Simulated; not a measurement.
# Te6Cr2Ge2, a composed functional: a self-consistent calculation at fixed positions

Program: an electronic-structure code (development build), plane waves with its own PAW datasets. The cell is strained, with displaced atoms. It was generated, and needn't be a real material.

## Input

Lengths are in Å, energies in eV and positions fractional. Keys for the starting density, mixing and convergence are left out.

```yaml
crystal:
  lattice:
    - [6.977432, 0.085833, -0.125751]
    - [-3.414383, 6.036433, 0.05678]
    - [-3.589793, 1.976488, 7.126039]
  atoms:
    - { symbol: Te, position: [0.901614, 0.730835, 0.715238] }
    - { symbol: Te, position: [0.270566, 0.464862, 0.752143] }
    - { symbol: Te, position: [0.553512, 0.08934, 0.744756] }
    - { symbol: Te, position: [0.104829, 0.253552, 0.254999] }
    - { symbol: Te, position: [0.742036, 0.565266, 0.262895] }
    - { symbol: Te, position: [0.478769, 0.938891, 0.268593] }
    - { symbol: Cr, position: [0.370923, 0.658412, 0.036744] }
    - { symbol: Cr, position: [0.680695, 0.304687, 0.028154] }
    - { symbol: Ge, position: [0.03121, 0.936739, 0.173193] }
    - { symbol: Ge, position: [0.965507, 0.07164, 0.845976] }
kpoints:
  mp_grid: { grid: [3, 3, 3], shift: [0.0, 0.5, 0.0] }
magnetization:
  spin_polarized: false
scf:
  occupations: { method: fermi_dirac }
  lower_state_search: "off"
hamiltonian:
  pseudopotentials: { kind: paw }
  xc:
    exchange: { pbe: { weight: 1.0, kappa: 1.196, mu: 0.2594 } }
    correlation: { pbe: { weight: 1.0, beta: 0.047 } }
basis:
  ecutwfc: 420
```

## Result

- Free energy: -57635.6360 eV per cell, -5763.5636 eV per atom (its zero depends on the PAW datasets)
- Energy extrapolated to zero smearing: -57635.3722 eV per cell
- Valence electrons: 152
- k-points at the start of the run: 14
- Spin: not polarised

Electrons near each atom are the smooth valence density's integral over a sphere (radii in Å: Te 1.40, Cr 1.40, Ge 1.40). The spheres may overlap, only waves up to 11 Å⁻¹ are summed, and the values aren't ionic charges.

| Atom | Electrons |
|---|---|
| Te 1 | 13.99 |
| Te 2 | 14.06 |
| Te 3 | 14.06 |
| Te 4 | 14.24 |
| Te 5 | 14.18 |
| Te 6 | 14.07 |
| Cr 7 | 12.97 |
| Cr 8 | 12.92 |
| Ge 9 | 13.32 |
| Ge 10 | 13.01 |

Long-wave Fourier components of the smooth valence density, as the integral over the cell of the density times exp(-iG·r), in electrons:

| h k l | d, Å | Re | Im |
|---|---|---|---|
| 0 0 1 | 7.062 | 31.7 | -6.14 |
| 0 1 0 | 5.844 | 8.16 | -1.64 |
| 1 0 0 | 5.824 | 3.60 | 4.81 |
| 1 -1 -1 | 5.806 | 5.82 | 9.46 |
| 1 0 -1 | 5.370 | -1.81 | -1.56 |
| 0 1 1 | 5.269 | 3.23 | -7.09 |
| 1 -1 0 | 5.145 | 7.01 | 3.87 |
| 1 -1 -2 | 4.027 | -2.81 | 0.93 |
| 0 1 -1 | 3.996 | -2.38 | -3.28 |
| 1 0 1 | 3.941 | -1.23 | 1.58 |
| 1 1 0 | 3.541 | 6.25 | 2.03 |
| 1 0 -2 | 3.536 | -12.2 | 0.52 |
| 0 0 2 | 3.531 | -53.2 | -7.09 |
| 2 -1 -1 | 3.486 | 18.3 | -1.36 |

This state isn't known to be the ground state. Spin polarisation was switched off, and a magnetic state may lie much lower.
